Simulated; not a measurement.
# F6CaPb, PBE: a self-consistent calculation at fixed positions

Program: an electronic-structure code (development build), plane waves with its own PAW datasets. The cell is strained, with displaced atoms. It was generated, and needn't be a real material.

## Input

Lengths are in Å, energies in eV and positions fractional. Keys for the starting density, mixing and convergence are left out.

```yaml
crystal:
  lattice:
    - [0.100874, 4.284375, 4.263348]
    - [4.295149, 0.128933, 4.235289]
    - [4.296224, 4.257391, 0.127858]
  atoms:
    - { symbol: F, position: [0.782169, 0.18039, 0.270005] }
    - { symbol: F, position: [0.269796, 0.737688, 0.259918] }
    - { symbol: F, position: [0.264732, 0.74636, 0.734889] }
    - { symbol: F, position: [0.743921, 0.22782, 0.775063] }
    - { symbol: F, position: [0.2282, 0.268165, 0.759576] }
    - { symbol: F, position: [0.732212, 0.74499, 0.270552] }
    - { symbol: Ca, position: [0.516976, 0.474675, 0.50475] }
    - { symbol: Pb, position: [0.023885, 0.012267, 0.971355] }
kpoints:
  mp_grid: { grid: [4, 4, 4], shift: [0.0, 0.0, 0.0] }
magnetization:
  spin_polarized: false
scf:
  occupations: { method: fermi_dirac, width: 0.0344 }
  lower_state_search: "off"
hamiltonian:
  pseudopotentials: { kind: paw }
  xc: pbe
basis:
  ecutwfc: 420
```

## Result

- Free energy: -18576.9516 eV per cell, -2322.1189 eV per atom (its zero depends on the PAW datasets)
- Energy extrapolated to zero smearing: -18576.9516 eV per cell
- Valence electrons: 66
- k-points at the start of the run: 36
- Spin: not polarised

Electrons near each atom are the smooth valence density's integral over a sphere (radii in Å: F 0.96, Ca 1.40, Pb 1.40). The spheres may overlap, only waves up to 11 Å⁻¹ are summed, and the values aren't ionic charges.

| Atom | Electrons |
|---|---|
| F 1 | 6.72 |
| F 2 | 6.69 |
| F 3 | 6.68 |
| F 4 | 6.73 |
| F 5 | 6.77 |
| F 6 | 6.68 |
| Ca 7 | 9.01 |
| Pb 8 | 12.19 |

Long-wave Fourier components of the smooth valence density, as its integral over the cell times exp(-iG·r), in electrons:

| h k l | d, Å | Re | Im |
|---|---|---|---|
| 1 1 1 | 5.002 | 2.13 | -0.53 |
| 1 0 0 | 4.846 | 2.45 | -0.72 |
| 0 0 1 | 4.802 | 1.28 | 1.90 |
| 0 1 0 | 4.801 | 4.83 | -1.13 |
| 0 1 1 | 4.244 | 29.3 | -2.52 |
| 1 0 1 | 4.203 | 28.7 | -0.39 |
| 1 1 0 | 4.182 | 28.5 | -0.95 |
| 1 1 2 | 3.022 | 2.09 | 0.92 |
| 2 1 1 | 3.021 | 2.02 | -3.11 |
| 1 2 1 | 3.014 | 2.69 | -1.73 |
| 1 -1 0 | 2.952 | 2.81 | 5.28 |
| 1 0 -1 | 2.945 | 1.78 | -3.04 |
| 0 1 -1 | 2.912 | 1.04 | -1.21 |
| 1 2 2 | 2.596 | -1.05 | -0.70 |

This state isn't known to be the ground state.
